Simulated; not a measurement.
# FeO3La, PBE: a self-consistent calculation at fixed positions

Program: an electronic-structure code (development build), plane waves with its own PAW datasets. The cell matches entry 1542144 of the Crystallography Open Database, at 0.970 times its volume per atom.

## Input

Lengths are in Å, energies in eV and positions fractional. Keys for the starting density, mixing and convergence are left out.

```yaml
crystal:
  lattice:
    - [3.85033887, 0.0, 0.0]
    - [0.0, 3.85033887, 0.0]
    - [0.0, 0.0, 3.85033887]
  atoms:
    - { symbol: Fe, position: [0.5, 0.5, 0.5] }
    - { symbol: O, position: [0.5, 0.5, 0.0] }
    - { symbol: O, position: [0.0, 0.5, 0.5] }
    - { symbol: O, position: [0.5, 0.0, 0.5] }
    - { symbol: La, position: [0.0, 0.0, 0.0] }
kpoints:
  mp_grid: { grid: [5, 5, 5], shift: [0.5, 0.5, 0.5] }
magnetization:
  spin_polarized: false
scf:
  occupations: { method: methfessel_paxton, width: 0.0348 }
  lower_state_search: "off"
hamiltonian:
  pseudopotentials: { kind: paw }
  xc: pbe
basis:
  ecutwfc: 420
```

## Result

- Free energy: -12436.6240 eV per cell, -2487.3248 eV per atom (its zero depends on the PAW datasets)
- Energy extrapolated to zero smearing: -12436.6236 eV per cell
- Valence electrons: 45
- k-points at the start of the run: 10
- Spin: not polarised

Electrons near each atom are the smooth valence density's integral over a sphere (radii in Å: Fe 1.40, O 0.95, La 1.40). The spheres may overlap, only waves up to 11 Å⁻¹ are summed, and the values aren't ionic charges.

| Atom | Electrons |
|---|---|
| Fe 1 | 16.88 |
| O 2 | 5.70 |
| O 3 | 5.70 |
| O 4 | 5.70 |
| La 5 | 8.10 |

Long-wave Fourier components of the smooth valence density, as the integral over the cell of the density times exp(-iG·r), in electrons:

| h k l | d, Å | Re | Im |
|---|---|---|---|
| 0 0 1 | 3.850 | -12.1 | 0.00 |
| 0 1 0 | 3.850 | -12.1 | 0.00 |
| 1 0 0 | 3.850 | -12.1 | 0.00 |
| 0 1 1 | 2.723 | 9.83 | 0.00 |
| 0 1 -1 | 2.723 | 9.83 | 0.00 |
| 1 0 1 | 2.723 | 9.83 | 0.00 |
| 1 0 -1 | 2.723 | 9.83 | 0.00 |
| 1 1 0 | 2.723 | 9.83 | 0.00 |
| 1 -1 0 | 2.723 | 9.83 | 0.00 |
| 1 1 1 | 2.223 | 3.20 | 0.00 |
| 1 1 -1 | 2.223 | 3.20 | 0.00 |
| 1 -1 1 | 2.223 | 3.20 | 0.00 |
| 1 -1 -1 | 2.223 | 3.20 | 0.00 |
| 0 0 2 | 1.925 | 17.8 | 0.00 |

This state isn't known to be the ground state. Spin polarisation was switched off, and a magnetic state may lie much lower.
